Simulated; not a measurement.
# Se4Sn4, a composed functional: a self-consistent calculation at fixed positions

Program: an electronic-structure code (development build), plane waves with its own PAW datasets. The cell matches entry 1537675 of the Crystallography Open Database, at 0.970 times its volume per atom.

## Input

Lengths are in Å, energies in eV and positions fractional. Keys for the starting density, mixing and convergence are left out.

```yaml
crystal:
  lattice:
    - [11.25432792, 0.0, 0.0]
    - [0.0, 4.14341396, 0.0]
    - [0.0, 0.0, 4.39384007]
  atoms:
    - { symbol: Se, position: [0.8555, 0.25, 0.4828] }
    - { symbol: Se, position: [0.6445, 0.75, 0.9828] }
    - { symbol: Se, position: [0.3555, 0.25, 0.0172] }
    - { symbol: Se, position: [0.1445, 0.75, 0.5172] }
    - { symbol: Sn, position: [0.1187, 0.25, 0.0988] }
    - { symbol: Sn, position: [0.3813, 0.75, 0.5988] }
    - { symbol: Sn, position: [0.6187, 0.25, 0.4012] }
    - { symbol: Sn, position: [0.8813, 0.75, 0.9012] }
kpoints:
  mp_grid: { grid: [1, 3, 3], shift: [0, 0, 0] }
magnetization:
  spin_polarized: false
scf:
  occupations: { method: methfessel_paxton, width: 0.2563 }
hamiltonian:
  pseudopotentials: { kind: paw }
  xc: { preset: r2scan0, exx: 0.189 }
basis:
  ecutwfc: 500
```

## Result

The hybrid ran on the mesh above. Its free energy and density were then corrected to a 2×4×4 mesh, by adding the change that an r2SCAN run showed between the two meshes.

- Free energy: -46067.8968 eV per cell, -5758.4871 eV per atom (its zero depends on the PAW datasets)
- Valence electrons: 120
- k-points at the start of the run: 4
- Spin: not polarised

Electrons near each atom are the smooth valence density's integral over a sphere (radii in Å: Se 1.40, Sn 1.40). The spheres may overlap, only waves up to 11 Å⁻¹ are summed, and the values aren't ionic charges.

| Atom | Electrons |
|---|---|
| Se 1 | 15.08 |
| Se 2 | 15.08 |
| Se 3 | 15.08 |
| Se 4 | 15.08 |
| Sn 5 | 12.07 |
| Sn 6 | 12.07 |
| Sn 7 | 12.07 |
| Sn 8 | 12.07 |

Long-wave Fourier components of the smooth valence density, as its integral over the cell times exp(-iG·r), in electrons:

| h k l | d, Å | Re | Im |
|---|---|---|---|
| 2 0 0 | 5.627 | -9.94 | 0.00 |
| 1 0 1 | 4.093 | -7.25 | 0.00 |
| 1 0 -1 | 4.093 | -7.25 | 0.00 |
| 2 0 1 | 3.463 | -15.9 | 0.00 |
| 2 0 -1 | 3.463 | 15.9 | 0.00 |
| 2 1 0 | 3.337 | 10.1 | 0.00 |
| 2 -1 0 | 3.337 | -10.1 | 0.00 |
| 0 1 1 | 3.014 | -23.5 | 0.00 |
| 0 1 -1 | 3.014 | 23.5 | 0.00 |
| 1 1 1 | 2.912 | -51.1 | 0.00 |
| 1 1 -1 | 2.912 | -51.1 | 0.00 |
| 1 -1 1 | 2.912 | 51.1 | 0.00 |
| 1 -1 -1 | 2.912 | 51.1 | 0.00 |
| 3 0 1 | 2.853 | 23.0 | 0.00 |

This state isn't known to be the ground state.
